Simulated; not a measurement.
# Er2Fe2Se6, r2SCAN: a self-consistent calculation at fixed positions

Program: an electronic-structure code (development build), plane waves with its own PAW datasets. The cell is a slab in vacuum. It was generated, and needn't be a real material.

## Input

Lengths are in Å, energies in eV and positions fractional. Keys for the starting density, mixing and convergence are left out.

```yaml
crystal:
  lattice:
    - [8.452347, 0.0, 0.0]
    - [-2.774516, 9.143316, 0.0]
    - [0.0, 0.0, 18.9475443]
  atoms:
    - { symbol: Er, position: [0.645308, 0.726741, 0.49028057] }
    - { symbol: Er, position: [0.62483, 0.213777, 0.48282444] }
    - { symbol: Fe, position: [0.278487, 0.899342, 0.55139305] }
    - { symbol: Fe, position: [0.119458, 0.471267, 0.46854715] }
    - { symbol: Se, position: [0.9416, 0.877441, 0.53509581] }
    - { symbol: Se, position: [0.412897, 0.404615, 0.49575731] }
    - { symbol: Se, position: [0.291725, 0.039056, 0.44860695] }
    - { symbol: Se, position: [0.809508, 0.510382, 0.48616287] }
    - { symbol: Se, position: [0.298518, 0.714792, 0.49934109] }
    - { symbol: Se, position: [0.982096, 0.216129, 0.49515824] }
kpoints:
  mp_grid: { grid: [3, 2, 1], shift: [0.5, 0.0, 0.0] }
magnetization:
  spin_polarized: false
scf:
  occupations: { method: fermi_dirac }
  lower_state_search: standard
hamiltonian:
  pseudopotentials: { kind: paw }
  xc: r2scan
efield:
  axis: 3
  dipole_correction: true
basis:
  ecutwfc: 500
```

## Result

- Free energy: -66031.3586 eV per cell, -6603.1359 eV per atom (its zero depends on the PAW datasets)
- Energy extrapolated to zero smearing: -66030.8039 eV per cell
- Valence electrons: 172
- k-points at the start of the run: 4
- Spin: not polarised

Electrons near each atom are the smooth valence density's integral over a sphere (radii in Å: Er 1.40, Fe 1.40, Se 1.40). The spheres may overlap, only waves up to 11 Å⁻¹ are summed, and the values aren't ionic charges.

| Atom | Electrons |
|---|---|
| Er 1 | 19.92 |
| Er 2 | 19.85 |
| Fe 3 | 15.62 |
| Fe 4 | 15.13 |
| Se 5 | 14.88 |
| Se 6 | 14.86 |
| Se 7 | 14.90 |
| Se 8 | 14.95 |
| Se 9 | 15.28 |
| Se 10 | 14.84 |

Long-wave Fourier components of the smooth valence density, as its integral over the cell times exp(-iG·r), in electrons:

| h k l | d, Å | Re | Im |
|---|---|---|---|
| 0 0 1 | 18.948 | -167 | -5.61 |
| 0 0 2 | 9.474 | 154 | 10.8 |
| 0 1 0 | 9.143 | -3.49 | 5.77 |
| 0 1 1 | 8.235 | -3.56 | 0.35 |
| 0 1 -1 | 8.235 | 13.1 | -11.0 |
| 1 0 0 | 8.088 | -4.71 | -10.6 |
| 1 0 1 | 7.439 | 5.05 | 12.2 |
| 1 0 -1 | 7.439 | 4.60 | 6.08 |
| 1 -1 0 | 7.181 | -6.50 | -12.7 |
| 1 -1 1 | 6.715 | 6.69 | 13.5 |
| 1 -1 -1 | 6.715 | 5.34 | 9.03 |
| 0 1 2 | 6.579 | 7.31 | -6.80 |
| 0 1 -2 | 6.579 | -23.8 | 15.1 |
| 0 0 3 | 6.316 | -135 | -15.3 |

This state isn't known to be the ground state.
